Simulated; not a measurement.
# Cl4Mg2Cs2, BLYP: a self-consistent calculation at fixed positions

Program: an electronic-structure code (development build), plane waves with its own PAW datasets. The cell is a known structure type with other elements put in, at an estimated volume. It was generated, and needn't be a real material.

## Input

Lengths are in Å, energies in eV and positions fractional. Keys for the starting density, mixing and convergence are left out.

```yaml
crystal:
  lattice:
    - [0.0, 4.651074, 4.651074]
    - [4.651074, 0.0, 4.651074]
    - [4.651074, 4.651074, 0.0]
  atoms:
    - { symbol: Cl, position: [0.125, 0.125, 0.125] }
    - { symbol: Cl, position: [0.625, 0.125, 0.125] }
    - { symbol: Cl, position: [0.125, 0.125, 0.625] }
    - { symbol: Cl, position: [0.125, 0.625, 0.125] }
    - { symbol: Mg, position: [0.0, 0.0, 0.0] }
    - { symbol: Mg, position: [0.25, 0.25, 0.25] }
    - { symbol: Cs, position: [0.5, 0.5, 0.5] }
    - { symbol: Cs, position: [0.75, 0.75, 0.75] }
kpoints:
  mp_grid: { grid: [4, 4, 4], shift: [0.0, 0.0, 0.0] }
magnetization:
  spin_polarized: false
scf:
  occupations: { method: fermi_dirac }
  lower_state_search: "off"
hamiltonian:
  pseudopotentials: { kind: paw }
  xc: blyp
basis:
  ecutwfc: 420
```

## Result

- Free energy: -19573.1234 eV per cell, -2446.6404 eV per atom (its zero depends on the PAW datasets)
- Energy extrapolated to zero smearing: -19573.0112 eV per cell
- Valence electrons: 66
- k-points at the start of the run: 8
- Spin: not polarised

Electrons near each atom are the smooth valence density's integral over a sphere (radii in Å: Cl 1.28, Mg 1.40, Cs 1.40). The spheres may overlap, only waves up to 11 Å⁻¹ are summed, and the values aren't ionic charges.

| Atom | Electrons |
|---|---|
| Cl 1 | 6.53 |
| Cl 2 | 6.53 |
| Cl 3 | 6.53 |
| Cl 4 | 6.53 |
| Mg 5 | 10.83 |
| Mg 6 | 10.83 |
| Cs 7 | 6.72 |
| Cs 8 | 6.72 |

Long-wave Fourier components of the smooth valence density, as its integral over the cell times exp(-iG·r), in electrons:

| h k l | d, Å | Re | Im |
|---|---|---|---|
| 0 0 1 | 5.371 | 10.5 | -10.5 |
| 0 1 0 | 5.371 | 10.5 | -10.5 |
| 1 0 0 | 5.371 | 10.5 | -10.5 |
| 1 1 1 | 5.371 | 10.5 | 10.5 |
| 0 1 -1 | 3.289 | 21.8 | 0.00 |
| 1 0 -1 | 3.289 | 21.8 | 0.00 |
| 1 1 2 | 3.289 | 21.8 | 0.00 |
| 1 2 1 | 3.289 | 21.8 | 0.00 |
| 1 -1 0 | 3.289 | 21.8 | 0.00 |
| 2 1 1 | 3.289 | 21.8 | 0.00 |
| 0 1 2 | 2.805 | -0.21 | -0.21 |
| 0 2 1 | 2.805 | -0.21 | -0.21 |
| 1 0 2 | 2.805 | -0.21 | -0.21 |
| 1 1 -1 | 2.805 | -0.21 | 0.21 |

This state isn't known to be the ground state.
